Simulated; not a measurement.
# Cu4N2Cl4, r2SCAN: a self-consistent calculation at fixed positions

Program: an electronic-structure code (development build), plane waves with its own PAW datasets. The cell is a known structure type with other elements put in, then strained and with its atoms displaced. It was generated, and needn't be a real material.

## Input

Lengths are in Å, energies in eV and positions fractional. Keys for the starting density, mixing and convergence are left out.

```yaml
crystal:
  lattice:
    - [0.006224, 4.720142, 3.640284]
    - [0.03069, -4.833739, 3.786474]
    - [4.845553, 0.044443, -3.689389]
  atoms:
    - { symbol: Cu, position: [0.997237, 0.960143, 0.985585] }
    - { symbol: Cu, position: [0.489119, 0.005294, 0.517047] }
    - { symbol: Cu, position: [0.505588, 0.005916, 0.017912] }
    - { symbol: Cu, position: [0.536901, 0.517626, 0.504793] }
    - { symbol: "N", position: [0.410313, 0.165428, 0.262339] }
    - { symbol: "N", position: [0.67279, 0.902169, 0.775946] }
    - { symbol: Cl, position: [0.065154, 0.794806, 0.643565] }
    - { symbol: Cl, position: [0.668268, 0.424286, 0.862623] }
    - { symbol: Cl, position: [0.902942, 0.156617, 0.317959] }
    - { symbol: Cl, position: [0.323846, 0.599446, 0.12022] }
kpoints:
  mp_grid: { grid: [4, 4, 4], shift: [0.5, 0.0, 0.0] }
magnetization:
  spin_polarized: false
scf:
  occupations: { method: gaussian, width: 0.0116 }
  lower_state_search: "off"
hamiltonian:
  pseudopotentials: { kind: paw }
  xc: r2scan
basis:
  ecutwfc: 500
```

## Result

- Free energy: -31627.6598 eV per cell, -3162.7660 eV per atom (its zero depends on the PAW datasets)
- Energy extrapolated to zero smearing: -31627.6595 eV per cell
- Valence electrons: 114
- k-points at the start of the run: 32
- Spin: not polarised

Electrons near each atom are the smooth valence density's integral over a sphere (radii in Å: Cu 1.40, N 1.02, Cl 1.28). The spheres may overlap, only waves up to 11 Å⁻¹ are summed, and the values aren't ionic charges.

| Atom | Electrons |
|---|---|
| Cu 1 | 19.20 |
| Cu 2 | 18.61 |
| Cu 3 | 19.15 |
| Cu 4 | 18.73 |
| N 5 | 4.86 |
| N 6 | 4.88 |
| Cl 7 | 6.26 |
| Cl 8 | 6.22 |
| Cl 9 | 6.30 |
| Cl 10 | 6.18 |

Long-wave Fourier components of the smooth valence density, as its integral over the cell times exp(-iG·r), in electrons:

| h k l | d, Å | Re | Im |
|---|---|---|---|
| 0 1 0 | 5.101 | 34.5 | 5.01 |
| 0 1 -1 | 5.051 | 35.8 | 2.27 |
| 1 0 0 | 4.977 | -34.7 | 5.98 |
| 1 0 -1 | 4.957 | 33.3 | -3.80 |
| 0 0 1 | 4.864 | 2.18 | 1.62 |
| 1 -1 0 | 4.775 | -1.25 | -7.64 |
| 1 1 -1 | 3.712 | 2.74 | 9.08 |
| 1 -1 -1 | 3.416 | -6.33 | -0.62 |
| 1 -1 1 | 3.399 | 5.53 | 4.38 |
| 0 2 -1 | 2.975 | 18.5 | 6.32 |
| 1 1 0 | 2.965 | 3.96 | 3.69 |
| 1 1 -2 | 2.937 | -3.20 | -9.47 |
| 2 0 -1 | 2.888 | -17.4 | 4.39 |
| 0 1 1 | 2.860 | 15.4 | 2.38 |

This state isn't known to be the ground state.
